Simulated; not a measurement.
# Cd2Pd6O8, PBE: a self-consistent calculation at fixed positions

Program: an electronic-structure code (development build), plane waves with its own PAW datasets. The cell is strained, with displaced atoms. It was generated, and needn't be a real material.

## Input

Lengths are in Å, energies in eV and positions fractional. Keys for the starting density, mixing and convergence are left out.

```yaml
crystal:
  lattice:
    - [5.658017, 0.000877, -0.003202]
    - [0.000877, 5.655143, 0.000356]
    - [-0.003202, 0.000356, 5.658139]
  atoms:
    - { symbol: Cd, position: [0.999322, 0.00162, 0.003167] }
    - { symbol: Cd, position: [0.497878, 0.47295, 0.503762] }
    - { symbol: Pd, position: [0.265102, 0.97408, 0.50194] }
    - { symbol: Pd, position: [0.483694, 0.745161, 0.999269] }
    - { symbol: Pd, position: [0.757829, 0.006199, 0.508158] }
    - { symbol: Pd, position: [0.473908, 0.262086, 0.987861] }
    - { symbol: Pd, position: [0.00064, 0.482408, 0.738028] }
    - { symbol: Pd, position: [0.98704, 0.505623, 0.245645] }
    - { symbol: O, position: [0.263986, 0.258697, 0.286953] }
    - { symbol: O, position: [0.221301, 0.737482, 0.749058] }
    - { symbol: O, position: [0.745793, 0.757618, 0.237331] }
    - { symbol: O, position: [0.738741, 0.244824, 0.731232] }
    - { symbol: O, position: [0.759388, 0.777168, 0.747071] }
    - { symbol: O, position: [0.734594, 0.245477, 0.24154] }
    - { symbol: O, position: [0.249872, 0.248144, 0.745577] }
    - { symbol: O, position: [0.268073, 0.748361, 0.250942] }
kpoints:
  mp_grid: { grid: [3, 3, 3], shift: [0.5, 0.5, 0.5] }
magnetization:
  spin_polarized: false
scf:
  occupations: { method: fermi_dirac }
  lower_state_search: "off"
hamiltonian:
  pseudopotentials: { kind: paw }
  xc: pbe
basis:
  ecutwfc: 420
```

## Result

- Free energy: -62872.3831 eV per cell, -3929.5239 eV per atom (its zero depends on the PAW datasets)
- Energy extrapolated to zero smearing: -62872.3280 eV per cell
- Valence electrons: 196
- k-points at the start of the run: 14
- Spin: not polarised

Electrons near each atom are the smooth valence density's integral over a sphere (radii in Å: Cd 1.40, Pd 1.40, O 0.95). The spheres may overlap, only waves up to 11 Å⁻¹ are summed, and the values aren't ionic charges.

| Atom | Electrons |
|---|---|
| Cd 1 | 18.62 |
| Cd 2 | 18.76 |
| Pd 3 | 17.85 |
| Pd 4 | 17.78 |
| Pd 5 | 18.06 |
| Pd 6 | 17.77 |
| Pd 7 | 17.84 |
| Pd 8 | 17.57 |
| O 9 | 5.66 |
| O 10 | 5.74 |
| O 11 | 5.68 |
| O 12 | 5.76 |
| O 13 | 5.68 |
| O 14 | 5.67 |
| O 15 | 5.78 |
| O 16 | 5.76 |

Long-wave Fourier components of the smooth valence density, as its integral over the cell times exp(-iG·r), in electrons:

| h k l | d, Å | Re | Im |
|---|---|---|---|
| 0 0 1 | 5.658 | -2.26 | 2.38 |
| 1 0 0 | 5.658 | -1.33 | -2.92 |
| 0 1 0 | 5.655 | -0.75 | -2.44 |
| 1 0 -1 | 4.003 | 3.04 | -2.74 |
| 1 1 0 | 4.000 | 6.10 | 4.54 |
| 0 1 1 | 4.000 | 6.03 | 3.73 |
| 0 1 -1 | 4.000 | -0.32 | 2.00 |
| 1 -1 0 | 3.999 | 2.57 | -1.15 |
| 1 0 1 | 3.999 | 4.91 | -1.32 |
| 1 1 -1 | 3.268 | 2.50 | -2.62 |
| 1 -1 -1 | 3.267 | 7.00 | 1.90 |
| 1 1 1 | 3.265 | -2.48 | -2.75 |
| 1 -1 1 | 3.264 | 3.45 | 2.69 |
| 0 0 2 | 2.829 | 15.0 | -3.55 |

This state isn't known to be the ground state.
